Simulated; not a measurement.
# O6CrHg, PBE with spin-orbit coupling: a self-consistent calculation at fixed positions

Program: an electronic-structure code (development build), plane waves with its own PAW datasets. The cell is a known structure type with other elements put in, at an estimated volume. It was generated, and needn't be a real material.

## Input

Lengths are in Å, energies in eV and positions fractional. Keys for the starting density, mixing and convergence are left out.

```yaml
crystal:
  lattice:
    - [4.577552, 0.0, 0.0]
    - [-2.288776, 3.964278, 0.0]
    - [0.0, -2.642849, 4.24459]
  atoms:
    - { symbol: O, position: [0.2385, 0.857, 0.7855] }
    - { symbol: O, position: [0.9285, 0.167, 0.7855] }
    - { symbol: O, position: [0.6185, 0.547, 0.7855] }
    - { symbol: O, position: [0.7615, 0.143, 0.2145] }
    - { symbol: O, position: [0.0715, 0.833, 0.2145] }
    - { symbol: O, position: [0.3815, 0.453, 0.2145] }
    - { symbol: Cr, position: [0.0, 0.0, 0.0] }
    - { symbol: Hg, position: [0.5, 0.0, 0.5] }
kpoints:
  mp_grid: { grid: [5, 5, 4], shift: [0.0, 0.0, 0.5] }
magnetization:
  noncollinear: true
  spin_orbit: true
scf:
  occupations: { method: cold, width: 0.0601 }
hamiltonian:
  pseudopotentials: { kind: paw_fr }
  xc: pbe
basis:
  ecutwfc: 420
```

## Result

- Free energy: -20621.2528 eV per cell, -2577.6566 eV per atom (its zero depends on the PAW datasets)
- Energy extrapolated to zero smearing: -20621.2528 eV per cell
- Valence electrons: 70
- k-points at the start of the run: 50
- Spin: spinor wavefunctions, with every site's spin moment under 0.01 μB

Electrons near each atom are the smooth valence density's integral over a sphere (radii in Å: O 0.95, Cr 1.40, Hg 1.40). The spheres may overlap, only waves up to 11 Å⁻¹ are summed, and the values aren't ionic charges.

| Atom | Electrons |
|---|---|
| O 1 | 5.70 |
| O 2 | 5.70 |
| O 3 | 5.70 |
| O 4 | 5.70 |
| O 5 | 5.70 |
| O 6 | 5.70 |
| Cr 7 | 18.13 |
| Hg 8 | 19.36 |

Long-wave Fourier components of the smooth valence density, as its integral over the cell times exp(-iG·r), in electrons:

| h k l | d, Å | Re | Im |
|---|---|---|---|
| 0 0 1 | 4.245 | 2.59 | 0.00 |
| 0 1 -1 | 3.785 | -1.53 | 0.00 |
| 1 0 0 | 3.785 | -1.53 | 0.00 |
| 1 -1 0 | 3.785 | -1.53 | 0.00 |
| 1 0 -1 | 3.365 | 24.6 | 0.00 |
| 1 -1 1 | 3.365 | 24.6 | 0.00 |
| 0 1 0 | 3.365 | 24.6 | 0.00 |
| 0 1 -2 | 2.482 | 17.8 | 0.00 |
| 1 0 1 | 2.482 | 17.8 | 0.00 |
| 1 -1 -1 | 2.482 | 17.8 | 0.00 |
| 2 -1 0 | 2.289 | 6.55 | 0.00 |
| 1 1 -1 | 2.289 | 6.55 | 0.00 |
| 1 -2 1 | 2.289 | 6.55 | 0.00 |
| 1 0 -2 | 2.143 | -2.70 | 0.00 |

This state isn't known to be the ground state.
